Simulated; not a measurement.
# Ni2Si2Yb, PBE: a self-consistent calculation at fixed positions

Program: an electronic-structure code (development build), plane waves with its own PAW datasets. The cell matches entry 1537821 of the Crystallography Open Database, at 1.014 times its volume per atom.

## Input

Lengths are in Å, energies in eV and positions fractional. Keys for the starting density, mixing and convergence are left out.

```yaml
crystal:
  lattice:
    - [0.0, 3.918811, 0.0]
    - [3.918811, 0.0, 0.0]
    - [1.959405, 1.959405, -4.779442]
  atoms:
    - { symbol: Ni, position: [0.75, 0.25, 0.5] }
    - { symbol: Ni, position: [0.25, 0.75, 0.5] }
    - { symbol: Si, position: [0.375, 0.375, 0.25] }
    - { symbol: Si, position: [0.625, 0.625, 0.75] }
    - { symbol: Yb, position: [0.0, 0.0, 0.0] }
kpoints:
  mp_grid: { grid: [5, 5, 4], shift: [0.0, 0.0, 0.5] }
magnetization:
  spin_polarized: false
scf:
  occupations: { method: fermi_dirac }
  lower_state_search: "off"
hamiltonian:
  pseudopotentials: { kind: paw }
  xc: pbe
basis:
  ecutwfc: 420
```

## Result

- Free energy: -26749.8336 eV per cell, -5349.9667 eV per atom (its zero depends on the PAW datasets)
- Energy extrapolated to zero smearing: -26749.7368 eV per cell
- Valence electrons: 68
- k-points at the start of the run: 30
- Spin: not polarised

Electrons near each atom are the smooth valence density's integral over a sphere (radii in Å: Ni 1.38, Si 1.40, Yb 1.40). The spheres may overlap, only waves up to 11 Å⁻¹ are summed, and the values aren't ionic charges.

| Atom | Electrons |
|---|---|
| Ni 1 | 18.06 |
| Ni 2 | 18.06 |
| Si 3 | 3.80 |
| Si 4 | 3.80 |
| Yb 5 | 22.13 |

Long-wave Fourier components of the smooth valence density, as its integral over the cell times exp(-iG·r), in electrons:

| h k l | d, Å | Re | Im |
|---|---|---|---|
| 0 0 1 | 4.779 | -11.8 | 0.00 |
| 0 1 0 | 3.626 | 15.8 | 0.00 |
| 1 0 0 | 3.626 | 15.8 | 0.00 |
| 1 0 1 | 3.626 | 15.8 | 0.00 |
| 0 1 1 | 3.626 | 15.8 | 0.00 |
| 1 1 1 | 2.771 | -8.91 | 0.00 |
| 1 -1 0 | 2.771 | -8.91 | 0.00 |
| 0 1 2 | 2.472 | 15.1 | 0.00 |
| 0 1 -1 | 2.472 | 15.1 | 0.00 |
| 1 0 2 | 2.472 | 15.1 | 0.00 |
| 1 0 -1 | 2.472 | 15.1 | 0.00 |
| 1 1 0 | 2.397 | 38.0 | 0.00 |
| 1 1 2 | 2.397 | 38.0 | 0.00 |
| 1 -1 1 | 2.397 | 38.0 | 0.00 |

This state isn't known to be the ground state.
